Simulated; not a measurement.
# Te8Os4, PBEsol +U: a self-consistent calculation at fixed positions

Program: an electronic-structure code (development build), plane waves with its own PAW datasets. The cell matches entry 1539184 of the Crystallography Open Database, at 1.013 times its volume per atom.

## Input

Lengths are in Å, energies in eV and positions fractional. Keys for the starting density, mixing and convergence are left out.

```yaml
crystal:
  lattice:
    - [6.39623, 0.0, 0.0]
    - [0.0, 6.39623, 0.0]
    - [0.0, 0.0, 6.39623]
  atoms:
    - { symbol: Te, position: [0.38, 0.38, 0.38] }
    - { symbol: Te, position: [0.12, 0.62, 0.88] }
    - { symbol: Te, position: [0.88, 0.12, 0.62] }
    - { symbol: Te, position: [0.62, 0.88, 0.12] }
    - { symbol: Te, position: [0.62, 0.62, 0.62] }
    - { symbol: Te, position: [0.88, 0.38, 0.12] }
    - { symbol: Te, position: [0.12, 0.88, 0.38] }
    - { symbol: Te, position: [0.38, 0.12, 0.88] }
    - { symbol: Os, position: [0.0, 0.0, 0.0] }
    - { symbol: Os, position: [0.5, 0.0, 0.5] }
    - { symbol: Os, position: [0.5, 0.5, 0.0] }
    - { symbol: Os, position: [0.0, 0.5, 0.5] }
kpoints:
  mp_grid: { grid: [3, 3, 3], shift: [0.0, 0.0, 0.0] }
magnetization:
  spin_polarized: false
scf:
  occupations: { method: fermi_dirac }
  lower_state_search: "off"
hamiltonian:
  pseudopotentials: { kind: paw }
  xc: pbesol
  hubbard:
    projectors: all-electron-ortho-atomic
    sites: [{ species: Os, l: d, u: 3.76, j: 0.77 }]
basis:
  ecutwfc: 420
```

## Result

- Free energy: -100207.3306 eV per cell, -8350.6109 eV per atom (its zero depends on the PAW datasets)
- Energy extrapolated to zero smearing: -100207.3279 eV per cell
- Valence electrons: 192
- k-points at the start of the run: 4
- Spin: not polarised

Electrons near each atom are the smooth valence density's integral over a sphere (radii in Å: Te 1.40, Os 1.40). The spheres may overlap, only waves up to 11 Å⁻¹ are summed, and the values aren't ionic charges.

| Atom | Electrons |
|---|---|
| Te 1 | 14.28 |
| Te 2 | 14.28 |
| Te 3 | 14.28 |
| Te 4 | 14.28 |
| Te 5 | 14.28 |
| Te 6 | 14.28 |
| Te 7 | 14.28 |
| Te 8 | 14.28 |
| Os 9 | 15.05 |
| Os 10 | 15.05 |
| Os 11 | 15.05 |
| Os 12 | 15.05 |

Eigenvalues of the Hubbard occupation matrices (for one spin):

- Os 9 5d: 0.53 0.53 0.89 0.89 0.92
- Os 10 5d: 0.53 0.53 0.89 0.89 0.92
- Os 11 5d: 0.53 0.53 0.89 0.89 0.92
- Os 12 5d: 0.53 0.53 0.89 0.89 0.92

Long-wave Fourier components of the smooth valence density, as its integral over the cell times exp(-iG·r), in electrons:

| h k l | d, Å | Re | Im |
|---|---|---|---|
| 1 1 1 | 3.693 | 10.1 | 0.00 |
| 1 1 -1 | 3.693 | 10.1 | 0.00 |
| 1 -1 1 | 3.693 | 10.1 | 0.00 |
| 1 -1 -1 | 3.693 | 10.1 | 0.00 |
| 0 0 2 | 3.198 | 44.1 | 0.00 |
| 0 2 0 | 3.198 | 44.1 | 0.00 |
| 2 0 0 | 3.198 | 44.1 | 0.00 |
| 0 2 1 | 2.861 | 48.8 | 0.00 |
| 0 2 -1 | 2.861 | -48.8 | 0.00 |
| 1 0 2 | 2.861 | 48.8 | 0.00 |
| 1 0 -2 | 2.861 | -48.8 | 0.00 |
| 2 1 0 | 2.861 | 48.8 | 0.00 |
| 2 -1 0 | 2.861 | -48.8 | 0.00 |
| 1 1 2 | 2.611 | -32.7 | 0.00 |

This state isn't known to be the ground state.
